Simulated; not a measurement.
# Lu4Y2, HSE06: a self-consistent calculation at fixed positions

Program: an electronic-structure code (development build), plane waves with its own PAW datasets. The cell is a known structure type with other elements put in, at an estimated volume. It was generated, and needn't be a real material.

## Input

Lengths are in Å, energies in eV and positions fractional. Keys for the starting density, mixing and convergence are left out.

```yaml
crystal:
  lattice:
    - [0.0, 4.295761, 4.295761]
    - [4.295761, 0.0, 4.295761]
    - [4.295761, 4.295761, 0.0]
  atoms:
    - { symbol: Lu, position: [0.625, 0.625, 0.625] }
    - { symbol: Lu, position: [0.125, 0.625, 0.625] }
    - { symbol: Lu, position: [0.625, 0.625, 0.125] }
    - { symbol: Lu, position: [0.625, 0.125, 0.625] }
    - { symbol: "Y", position: [0.0, 0.0, 0.0] }
    - { symbol: "Y", position: [0.25, 0.25, 0.25] }
kpoints:
  mp_grid: { grid: [2, 2, 2], shift: [0, 0, 0] }
magnetization:
  spin_polarized: false
scf:
  occupations: { method: fermi_dirac }
hamiltonian:
  pseudopotentials: { kind: paw }
  xc: hse06
basis:
  ecutwfc: 420
```

## Result

The hybrid ran on the mesh above. Its free energy and density were then corrected to a 4×4×4 mesh, by adding the change that a PBE run showed between the two meshes.

- Free energy: -66627.7433 eV per cell, -11104.6239 eV per atom (its zero depends on the PAW datasets)
- Valence electrons: 122
- k-points at the start of the run: 3
- Spin: not polarised

Electrons near each atom are the smooth valence density's integral over a sphere (radii in Å: Lu 1.40, Y 1.40). The spheres may overlap, only waves up to 11 Å⁻¹ are summed, and the values aren't ionic charges.

| Atom | Electrons |
|---|---|
| Lu 1 | 23.11 |
| Lu 2 | 23.11 |
| Lu 3 | 23.11 |
| Lu 4 | 23.11 |
| Y 5 | 8.79 |
| Y 6 | 8.79 |

Long-wave Fourier components of the smooth valence density, as its integral over the cell times exp(-iG·r), in electrons:

| h k l | d, Å | Re | Im |
|---|---|---|---|
| 0 0 1 | 4.960 | -22.2 | 22.2 |
| 0 1 0 | 4.960 | -22.2 | 22.2 |
| 1 0 0 | 4.960 | -22.2 | 22.2 |
| 1 1 1 | 4.960 | -22.2 | -22.2 |
| 0 1 -1 | 3.038 | 10.6 | 0.00 |
| 1 0 -1 | 3.038 | 10.6 | 0.00 |
| 1 1 2 | 3.038 | 10.6 | 0.00 |
| 1 2 1 | 3.038 | 10.6 | 0.00 |
| 1 -1 0 | 3.038 | 10.6 | 0.00 |
| 2 1 1 | 3.038 | 10.6 | 0.00 |
| 0 1 2 | 2.590 | 26.3 | 26.3 |
| 0 2 1 | 2.590 | 26.3 | 26.3 |
| 1 0 2 | 2.590 | 26.3 | 26.3 |
| 1 1 -1 | 2.590 | 26.3 | -26.3 |

This state isn't known to be the ground state.
